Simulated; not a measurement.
# Hg3Sr3O6, RPBE: a self-consistent calculation at fixed positions

Program: an electronic-structure code (development build), plane waves with its own PAW datasets. The cell is a known structure type with other elements put in, at an estimated volume, with no exact symmetry. It was generated, and needn't be a real material.

## Input

Lengths are in Å, energies in eV and positions fractional. Keys for the starting density, mixing and convergence are left out.

```yaml
crystal:
  lattice:
    - [3.80833019, -0.00053991, -0.00293497]
    - [-1.90463239, 3.28274286, -0.00799254]
    - [-0.01454063, -0.05411667, 18.82904682]
  atoms:
    - { symbol: Hg, position: [0.374533, 0.994602, 0.66443] }
    - { symbol: Hg, position: [0.002135, 0.375279, 0.335066] }
    - { symbol: Hg, position: [0.636867, 0.639654, 0.997289] }
    - { symbol: Sr, position: [0.370942, 0.995059, 0.164853] }
    - { symbol: Sr, position: [0.986921, 0.361332, 0.835178] }
    - { symbol: Sr, position: [0.630609, 0.628645, 0.499616] }
    - { symbol: O, position: [0.629255, 0.641852, 0.10464] }
    - { symbol: O, position: [0.378333, 0.01955, 0.767804] }
    - { symbol: O, position: [0.990908, 0.374773, 0.436686] }
    - { symbol: O, position: [0.6459, 0.648349, 0.895364] }
    - { symbol: O, position: [0.008424, 0.369703, 0.230106] }
    - { symbol: O, position: [0.38111, 0.007092, 0.566084] }
kpoints:
  mp_grid: { grid: [6, 6, 1], shift: [0.0, 0.0, 0.0] }
magnetization:
  spin_polarized: false
scf:
  occupations: { method: gaussian, width: 0.2561 }
  lower_state_search: "off"
hamiltonian:
  pseudopotentials: { kind: paw }
  xc: rpbe
basis:
  ecutwfc: 420
```

## Result

- Free energy: -55557.0459 eV per cell, -4629.7538 eV per atom (its zero depends on the PAW datasets)
- Energy extrapolated to zero smearing: -55557.0459 eV per cell
- Valence electrons: 126
- k-points at the start of the run: 20
- Spin: not polarised

Electrons near each atom are the smooth valence density's integral over a sphere (radii in Å: Hg 1.40, Sr 1.40, O 0.95). The spheres may overlap, only waves up to 11 Å⁻¹ are summed, and the values aren't ionic charges.

| Atom | Electrons |
|---|---|
| Hg 1 | 19.07 |
| Hg 2 | 18.93 |
| Hg 3 | 18.87 |
| Sr 4 | 8.19 |
| Sr 5 | 8.17 |
| Sr 6 | 8.17 |
| O 7 | 5.66 |
| O 8 | 5.69 |
| O 9 | 5.72 |
| O 10 | 5.71 |
| O 11 | 5.67 |
| O 12 | 5.76 |

Long-wave Fourier components of the smooth valence density, as the integral over the cell of the density times exp(-iG·r), in electrons:

| h k l | d, Å | Re | Im |
|---|---|---|---|
| 0 0 1 | 18.829 | -0.34 | 0.38 |
| 0 0 2 | 9.414 | 0.73 | 0.31 |
| 0 0 3 | 6.276 | 16.2 | 1.01 |
| 0 0 4 | 4.707 | -2.33 | 1.32 |
| 0 0 5 | 3.766 | 1.08 | 1.05 |
| 1 -1 0 | 3.295 | -11.4 | 0.80 |
| 1 0 0 | 3.294 | -10.4 | 1.65 |
| 0 1 0 | 3.282 | -9.36 | 1.12 |
| 1 0 -1 | 3.247 | -20.6 | 40.8 |
| 1 -1 1 | 3.246 | 46.9 | 0.70 |
| 1 -1 -1 | 3.244 | 7.47 | 0.70 |
| 1 0 1 | 3.242 | -3.74 | -5.76 |
| 0 1 -1 | 3.237 | -2.50 | -5.46 |
| 0 1 1 | 3.231 | -20.9 | 41.0 |

This state isn't known to be the ground state.
